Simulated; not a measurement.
# Ho2V2O7F, r2SCAN: a self-consistent calculation at fixed positions

Program: an electronic-structure code (development build), plane waves with its own PAW datasets. The cell is a crystal's, with a point defect. It was generated, and needn't be a real material.

## Input

Lengths are in Å, energies in eV and positions fractional. Keys for the starting density, mixing and convergence are left out.

```yaml
crystal:
  lattice:
    - [-3.69746, 3.707079, 3.260775]
    - [3.646511, -3.690285, 3.184709]
    - [3.716619, 3.709445, -3.241918]
  atoms:
    - { symbol: Ho, position: [0.881682, 0.129358, 0.758181] }
    - { symbol: Ho, position: [0.126496, 0.869827, 0.244168] }
    - { symbol: V, position: [0.615584, 0.383947, 0.2523] }
    - { symbol: V, position: [0.366458, 0.620433, 0.746404] }
    - { symbol: O, position: [0.655754, 0.206732, 0.438489] }
    - { symbol: O, position: [0.209592, 0.282305, 0.568128] }
    - { symbol: O, position: [0.282065, 0.201214, 0.064463] }
    - { symbol: O, position: [0.225319, 0.646977, 0.944728] }
    - { symbol: O, position: [0.36175, 0.806478, 0.568204] }
    - { symbol: O, position: [0.782848, 0.348298, 0.056278] }
    - { symbol: F, position: [0.734119, 0.796116, 0.923894] }
    - { symbol: O, position: [0.793648, 0.746102, 0.451861] }
kpoints:
  mp_grid: { grid: [4, 4, 4], shift: [0.5, 0.0, 0.5] }
magnetization:
  spin_polarized: false
scf:
  occupations: { method: fermi_dirac }
  lower_state_search: standard
hamiltonian:
  pseudopotentials: { kind: paw }
  xc: r2scan
basis:
  ecutwfc: 500
```

## Result

- Free energy: -33295.8963 eV per cell, -2774.6580 eV per atom (its zero depends on the PAW datasets)
- Energy extrapolated to zero smearing: -33295.4919 eV per cell
- Valence electrons: 117
- k-points at the start of the run: 32
- Spin: not polarised

Electrons near each atom are the smooth valence density's integral over a sphere (radii in Å: Ho 1.40, V 1.40, O 0.95, F 0.96). The spheres may overlap, only waves up to 11 Å⁻¹ are summed, and the values aren't ionic charges.

| Atom | Electrons |
|---|---|
| Ho 1 | 18.82 |
| Ho 2 | 18.76 |
| V 3 | 14.17 |
| V 4 | 14.43 |
| O 5 | 5.65 |
| O 6 | 5.75 |
| O 7 | 5.79 |
| O 8 | 5.74 |
| O 9 | 5.67 |
| O 10 | 5.67 |
| F 11 | 6.79 |
| O 12 | 5.71 |

Long-wave Fourier components of the smooth valence density, as its integral over the cell times exp(-iG·r), in electrons:

| h k l | d, Å | Re | Im |
|---|---|---|---|
| 0 0 1 | 5.239 | 1.79 | 1.55 |
| 1 -1 0 | 5.211 | 0.99 | 1.13 |
| 1 0 -1 | 4.888 | 8.19 | -1.09 |
| 1 0 0 | 4.877 | 6.28 | -0.11 |
| 0 1 -1 | 4.852 | -6.18 | -0.18 |
| 0 1 0 | 4.812 | 7.21 | 0.99 |
| 1 -1 1 | 3.708 | -54.6 | 0.26 |
| 1 -1 -1 | 3.681 | 55.2 | -1.20 |
| 1 1 -1 | 3.222 | 0.39 | 1.37 |
| 2 -1 0 | 2.955 | 1.62 | 3.44 |
| 1 0 -2 | 2.954 | 5.40 | 1.65 |
| 0 1 -2 | 2.954 | 1.99 | -0.63 |
| 2 -1 -1 | 2.950 | -2.35 | -2.34 |
| 1 0 1 | 2.948 | 1.50 | 1.29 |

This state isn't known to be the ground state.
